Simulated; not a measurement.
# TeCu2Sr2O6, PBE +U: a self-consistent calculation at fixed positions

Program: an electronic-structure code (development build), plane waves with its own PAW datasets. The cell is a known structure type with other elements put in, then strained and with its atoms displaced. It was generated, and needn't be a real material.

## Input

Lengths are in Å, energies in eV and positions fractional. Keys for the starting density, mixing and convergence are left out.

```yaml
crystal:
  lattice:
    - [2.994981, 4.513995, -0.008284]
    - [3.018485, -4.529455, 0.029228]
    - [2.499468, 0.017027, -5.714555]
  atoms:
    - { symbol: Te, position: [0.04286, 0.009986, 0.016575] }
    - { symbol: Cu, position: [0.65172, 0.306057, 0.032008] }
    - { symbol: Cu, position: [0.350362, 0.694452, 0.987196] }
    - { symbol: Sr, position: [0.156147, 0.818439, 0.513195] }
    - { symbol: Sr, position: [0.829064, 0.164863, 0.508951] }
    - { symbol: O, position: [0.343328, 0.046162, 0.757614] }
    - { symbol: O, position: [0.00199, 0.641532, 0.202427] }
    - { symbol: O, position: [0.621377, 0.993134, 0.238947] }
    - { symbol: O, position: [0.016952, 0.332821, 0.80305] }
    - { symbol: O, position: [0.766172, 0.758076, 0.825254] }
    - { symbol: O, position: [0.25847, 0.239056, 0.16241] }
kpoints:
  mp_grid: { grid: [4, 4, 3], shift: [0.5, 0.0, 0.5] }
magnetization:
  spin_polarized: true
scf:
  occupations: { method: fermi_dirac }
hamiltonian:
  pseudopotentials: { kind: paw }
  xc: pbe
  hubbard:
    projectors: all-electron-ortho-atomic
    sites: [{ species: Cu, l: d, u: 3.83, j: 0.99 }]
basis:
  ecutwfc: 420
```

## Result

- Free energy: -30721.4809 eV per cell, -2792.8619 eV per atom (its zero depends on the PAW datasets)
- Energy extrapolated to zero smearing: -30721.4122 eV per cell
- Valence electrons: 110
- k-points at the start of the run: 24
- Spin: collinear
- Total spin moment of the cell: about 0.6 μB

Electrons near each atom are the smooth valence density's integral over a sphere (radii in Å: Te 1.40, Cu 1.40, Sr 1.40, O 0.95). The spheres may overlap, only waves up to 11 Å⁻¹ are summed, and the values aren't ionic charges. The spin moments are the program's own, from other spheres that don't overlap.

| Atom | Electrons | Spin moment, μB |
|---|---|---|
| Te 1 | 14.70 | -0.01 |
| Cu 2 | 18.97 | 0.36 |
| Cu 3 | 18.71 | 0.06 |
| Sr 4 | 8.25 | 0.00 |
| Sr 5 | 8.19 | 0.00 |
| O 6 | 5.74 | 0.01 |
| O 7 | 5.72 | -0.01 |
| O 8 | 5.67 | 0.05 |
| O 9 | 5.67 | 0.05 |
| O 10 | 5.61 | 0.04 |
| O 11 | 5.76 | 0.04 |

Long-wave Fourier components of the smooth valence density, as its integral over the cell times exp(-iG·r), in electrons:

| h k l | d, Å | Re | Im |
|---|---|---|---|
| 0 0 1 | 5.723 | 42.0 | -2.16 |
| 0 1 0 | 4.727 | 12.3 | -2.05 |
| 1 0 0 | 4.694 | 3.37 | -4.17 |
| 1 -1 0 | 4.522 | -14.2 | -3.59 |
| 0 1 1 | 4.453 | -10.4 | -1.12 |
| 1 0 1 | 4.453 | -8.69 | -2.07 |
| 1 -1 1 | 3.562 | -2.04 | 1.21 |
| 1 -1 -1 | 3.534 | 5.09 | -4.78 |
| 0 1 -1 | 3.160 | -2.69 | -1.35 |
| 1 0 -1 | 3.140 | -13.2 | -5.09 |
| 1 1 1 | 2.994 | 33.1 | -5.98 |
| 1 0 2 | 2.929 | -5.36 | -1.96 |
| 0 1 2 | 2.922 | -11.8 | -0.08 |
| 0 0 2 | 2.861 | 24.0 | -6.62 |

This state isn't known to be the ground state.
